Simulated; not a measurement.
# NaHI2, r2SCAN: a self-consistent calculation at fixed positions

Program: an electronic-structure code (development build), plane waves with its own PAW datasets. The cell is a known structure type with other elements put in, then strained and with its atoms displaced. It was generated, and needn't be a real material.

## Input

Lengths are in Å, energies in eV and positions fractional. Keys for the starting density, mixing and convergence are left out.

```yaml
crystal:
  lattice:
    - [1.669979, -4.284842, -0.004733]
    - [-0.060038, 2.400557, -3.853447]
    - [4.979044, 4.110462, -0.001276]
  atoms:
    - { symbol: Na, position: [0.985353, 0.996685, 0.983063] }
    - { symbol: H, position: [0.524064, 0.531619, 0.506653] }
    - { symbol: I, position: [0.423899, 0.585784, 0.238513] }
    - { symbol: I, position: [0.600157, 0.434835, 0.751929] }
kpoints:
  mp_grid: { grid: [5, 5, 3], shift: [0.0, 0.0, 0.0] }
magnetization:
  spin_polarized: false
scf:
  occupations: { method: fermi_dirac, width: 0.0544 }
  lower_state_search: "off"
hamiltonian:
  pseudopotentials: { kind: paw }
  xc: r2scan
basis:
  ecutwfc: 500
```

## Result

- Free energy: -16560.7230 eV per cell, -4140.1807 eV per atom (its zero depends on the PAW datasets)
- Energy extrapolated to zero smearing: -16560.7230 eV per cell
- Valence electrons: 44
- k-points at the start of the run: 38
- Spin: not polarised

Electrons near each atom are the smooth valence density's integral over a sphere (radii in Å: Na 1.40, H 0.66, I 1.40). The spheres may overlap, only waves up to 11 Å⁻¹ are summed, and the values aren't ionic charges.

| Atom | Electrons |
|---|---|
| Na 1 | 8.32 |
| H 2 | 0.94 |
| I 3 | 15.37 |
| I 4 | 15.46 |

Long-wave Fourier components of the smooth valence density, as its integral over the cell times exp(-iG·r), in electrons:

| h k l | d, Å | Re | Im |
|---|---|---|---|
| 0 0 1 | 5.998 | 8.46 | 0.87 |
| 1 0 0 | 3.924 | -14.3 | 2.35 |
| 0 1 0 | 3.855 | -15.1 | 1.72 |
| 1 -1 -1 | 3.825 | -13.7 | 0.53 |
| 1 -1 0 | 3.672 | 20.0 | 0.42 |
| 1 0 -1 | 3.601 | 19.1 | -1.39 |
| 0 1 1 | 3.601 | 17.4 | 0.43 |
| 1 0 1 | 3.037 | -4.37 | 1.73 |
| 0 0 2 | 2.999 | -13.2 | 0.16 |
| 0 1 -1 | 2.975 | -2.71 | 0.32 |
| 1 -1 -2 | 2.909 | -4.48 | -0.02 |
| 1 -1 1 | 2.716 | 22.0 | 1.46 |
| 0 1 2 | 2.648 | 22.3 | 1.56 |
| 1 0 -2 | 2.627 | 21.5 | -2.90 |

This state isn't known to be the ground state.
